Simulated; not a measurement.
# SeO2Ho2, HSE06: a self-consistent calculation at fixed positions

Program: an electronic-structure code (development build), plane waves with its own PAW datasets. The cell is a known structure type with other elements put in, at an estimated volume. It was generated, and needn't be a real material.

## Input

Lengths are in Å, energies in eV and positions fractional. Keys for the starting density, mixing and convergence are left out.

```yaml
crystal:
  lattice:
    - [1.953463, 3.383495, 0.0]
    - [-1.953463, 3.383495, 0.0]
    - [0.0, 0.0, 6.956841]
  atoms:
    - { symbol: Se, position: [0.0, 0.0, 0.0] }
    - { symbol: O, position: [0.3333, 0.3334, 0.62] }
    - { symbol: O, position: [0.6667, 0.6666, 0.38] }
    - { symbol: Ho, position: [0.3333, 0.3334, 0.29] }
    - { symbol: Ho, position: [0.6667, 0.6666, 0.71] }
kpoints:
  mp_grid: { grid: [3, 3, 2], shift: [0, 0, 0] }
magnetization:
  spin_polarized: false
scf:
  occupations: { method: gaussian, width: 0.0521 }
hamiltonian:
  pseudopotentials: { kind: paw }
  xc: hse06
basis:
  ecutwfc: 420
```

## Result

The hybrid ran on the mesh above. Its free energy and density were then corrected to a 5×5×3 mesh, by adding the change that a PBE run showed between the two meshes.

- Free energy: -29245.0371 eV per cell, -5849.0074 eV per atom (its zero depends on the PAW datasets)
- Valence electrons: 70
- k-points at the start of the run: 8
- Spin: not polarised

Electrons near each atom are the smooth valence density's integral over a sphere (radii in Å: Se 1.40, O 0.95, Ho 1.40). The spheres may overlap, only waves up to 11 Å⁻¹ are summed, and the values aren't ionic charges.

| Atom | Electrons |
|---|---|
| Se 1 | 15.18 |
| O 2 | 5.71 |
| O 3 | 5.71 |
| Ho 4 | 18.75 |
| Ho 5 | 18.75 |

Long-wave Fourier components of the smooth valence density, as its integral over the cell times exp(-iG·r), in electrons:

| h k l | d, Å | Re | Im |
|---|---|---|---|
| 0 0 1 | 6.957 | -2.91 | 0.00 |
| 0 0 2 | 3.478 | -13.1 | 0.00 |
| 0 1 0 | 3.384 | -7.69 | 0.00 |
| 1 0 0 | 3.384 | -7.68 | 0.00 |
| 1 1 0 | 3.384 | -7.68 | 0.00 |
| 0 1 1 | 3.043 | 0.68 | 0.00 |
| 0 1 -1 | 3.043 | 35.0 | 0.00 |
| 1 0 1 | 3.043 | 0.66 | 0.00 |
| 1 0 -1 | 3.043 | 35.1 | 0.00 |
| 1 1 1 | 3.043 | 35.1 | 0.00 |
| 1 1 -1 | 3.043 | 0.66 | 0.00 |
| 0 1 2 | 2.425 | 21.9 | 0.00 |
| 0 1 -2 | 2.425 | 16.1 | 0.00 |
| 1 0 2 | 2.425 | 21.9 | 0.00 |

This state isn't known to be the ground state.
